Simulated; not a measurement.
# Fe2MnSi, PBE: a self-consistent calculation at fixed positions

Program: an electronic-structure code (development build), plane waves with its own PAW datasets. The cell is a crystal's, with a point defect. It was generated, and needn't be a real material.

## Input

Lengths are in Å, energies in eV and positions fractional. Keys for the starting density, mixing and convergence are left out.

```yaml
crystal:
  lattice:
    - [0.088717, 2.847577, 2.787746]
    - [3.045956, 0.030266, 2.846197]
    - [3.032262, 2.892334, 0.04396]
  atoms:
    - { symbol: Fe, position: [0.991995, 0.994132, 0.05732] }
    - { symbol: Mn, position: [0.311541, 0.28165, 0.183496] }
    - { symbol: Fe, position: [0.717836, 0.768934, 0.743251] }
    - { symbol: Si, position: [0.567183, 0.442092, 0.484403] }
kpoints:
  mp_grid: { grid: [6, 5, 5], shift: [0.5, 0.0, 0.5] }
magnetization:
  spin_polarized: false
scf:
  occupations: { method: gaussian, width: 0.1067 }
  lower_state_search: "off"
hamiltonian:
  pseudopotentials: { kind: paw }
  xc: pbe
basis:
  ecutwfc: 420
```

## Result

- Free energy: -13495.0773 eV per cell, -3373.7693 eV per atom (its zero depends on the PAW datasets)
- Energy extrapolated to zero smearing: -13495.0485 eV per cell
- Valence electrons: 51
- k-points at the start of the run: 75
- Spin: not polarised

Electrons near each atom are the smooth valence density's integral over a sphere (radii in Å: Fe 1.40, Mn 1.40, Si 1.40). The spheres may overlap, only waves up to 11 Å⁻¹ are summed, and the values aren't ionic charges.

| Atom | Electrons |
|---|---|
| Fe 1 | 16.12 |
| Mn 2 | 15.03 |
| Fe 3 | 16.13 |
| Si 4 | 3.80 |

Long-wave Fourier components of the smooth valence density, as the integral over the cell of the density times exp(-iG·r), in electrons:

| h k l | d, Å | Re | Im |
|---|---|---|---|
| 1 1 1 | 3.383 | 13.7 | -4.47 |
| 0 1 0 | 3.340 | 10.0 | 1.09 |
| 0 0 1 | 3.317 | 13.9 | -2.40 |
| 1 0 0 | 3.251 | 4.17 | 2.78 |
| 0 1 1 | 2.993 | -9.81 | -4.53 |
| 1 0 1 | 2.854 | -9.43 | -6.79 |
| 1 1 0 | 2.794 | -7.42 | 5.56 |
| 1 1 2 | 2.092 | 23.3 | -1.77 |
| 1 2 1 | 2.079 | 24.4 | -4.71 |
| 1 -1 0 | 2.039 | 24.0 | 1.34 |
| 1 0 -1 | 2.007 | 21.1 | -0.68 |
| 0 1 -1 | 2.002 | 22.0 | -2.41 |
| 2 1 1 | 1.991 | 22.3 | -3.05 |
| 1 2 2 | 1.815 | 6.34 | -3.36 |

This state isn't known to be the ground state. Spin polarisation was switched off, and a magnetic state may lie much lower.
